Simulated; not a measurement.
# Rb3KCu2Cl4Br4, PBE +U: a self-consistent calculation at fixed positions

Program: an electronic-structure code (development build), plane waves with its own PAW datasets. The cell is a crystal's, with a point defect. It was generated, and needn't be a real material.

## Input

Lengths are in Å, energies in eV and positions fractional. Keys for the starting density, mixing and convergence are left out.

```yaml
crystal:
  lattice:
    - [0.047989, 7.205243, -0.055492]
    - [8.102144, -3.548775, 0.072435]
    - [-0.039927, 0.05563, -7.226921]
  atoms:
    - { symbol: Rb, position: [0.364144, 0.747725, 0.990782] }
    - { symbol: K, position: [0.112116, 0.220399, 0.50979] }
    - { symbol: Rb, position: [0.648118, 0.26176, 0.028523] }
    - { symbol: Rb, position: [0.891041, 0.726096, 0.479358] }
    - { symbol: Cu, position: [0.987162, 0.987893, 0.034447], spin: 1.0 }
    - { symbol: Cu, position: [0.477508, 0.009173, 0.509264], spin: -1.0 }
    - { symbol: Cl, position: [0.215079, 0.022273, 0.788052] }
    - { symbol: Cl, position: [0.268347, 0.005995, 0.266717] }
    - { symbol: Cl, position: [0.792174, 0.970746, 0.207611] }
    - { symbol: Cl, position: [0.749787, 0.010034, 0.730648] }
    - { symbol: Br, position: [0.171045, 0.35094, 0.017234] }
    - { symbol: Br, position: [0.304452, 0.664543, 0.508061] }
    - { symbol: Br, position: [0.829457, 0.664506, 0.001199] }
    - { symbol: Br, position: [0.638934, 0.29616, 0.50289] }
kpoints:
  mp_grid: { grid: [3, 3, 3], shift: [0.5, 0.5, 0.0] }
magnetization:
  spin_polarized: true
scf:
  occupations: { method: fermi_dirac }
hamiltonian:
  pseudopotentials: { kind: paw }
  xc: pbe
  hubbard:
    sites: [{ species: Cu, l: d, u_eff: 3.16 }]
    projectors: all-electron-ortho-atomic
total_charge: 1
basis:
  ecutwfc: 420
```

## Result

- Free energy: -40058.2580 eV per cell, -2861.3041 eV per atom (its zero depends on the PAW datasets)
- Energy extrapolated to zero smearing: -40058.1297 eV per cell
- Valence electrons: 129
- k-points at the start of the run: 14
- Spin: collinear
- Total spin moment of the cell: about -0.2 μB

Electrons near each atom are the smooth valence density's integral over a sphere (radii in Å: Rb 1.40, K 1.40, Cu 1.40, Cl 1.28, Br 1.40). The spheres may overlap, only waves up to 11 Å⁻¹ are summed, and the values aren't ionic charges. The spin moments are the program's own, from other spheres that don't overlap.

| Atom | Electrons | Spin moment, μB |
|---|---|---|
| Rb 1 | 7.44 | 0.00 |
| K 2 | 7.83 | 0.00 |
| Rb 3 | 7.44 | 0.00 |
| Rb 4 | 7.44 | 0.00 |
| Cu 5 | 18.99 | 0.17 |
| Cu 6 | 18.24 | -0.30 |
| Cl 7 | 6.18 | 0.01 |
| Cl 8 | 6.21 | -0.05 |
| Cl 9 | 6.63 | 0.03 |
| Cl 10 | 6.14 | -0.06 |
| Br 11 | 5.93 | 0.02 |
| Br 12 | 5.95 | -0.07 |
| Br 13 | 5.98 | 0.08 |
| Br 14 | 6.04 | -0.07 |

Long-wave Fourier components of the smooth valence density, as its integral over the cell times exp(-iG·r), in electrons:

| h k l | d, Å | Re | Im |
|---|---|---|---|
| 0 1 0 | 8.125 | 49.3 | -0.45 |
| 0 0 1 | 7.226 | 1.01 | -4.40 |
| 1 0 0 | 6.619 | 4.50 | -2.16 |
| 1 -1 0 | 6.553 | 1.47 | -5.08 |
| 0 1 -1 | 5.430 | -2.84 | 5.81 |
| 0 1 1 | 5.370 | -0.07 | 1.69 |
| 1 0 1 | 4.904 | 26.9 | 0.82 |
| 1 -1 1 | 4.900 | 24.1 | 0.31 |
| 1 0 -1 | 4.857 | 23.8 | 9.78 |
| 1 -1 -1 | 4.810 | 29.1 | 10.1 |
| 1 1 0 | 4.358 | 1.76 | 2.20 |
| 1 -2 0 | 4.302 | 4.51 | -3.56 |
| 0 2 0 | 4.063 | 18.9 | -4.44 |
| 1 1 1 | 3.732 | 32.5 | 0.01 |

This state isn't known to be the ground state.
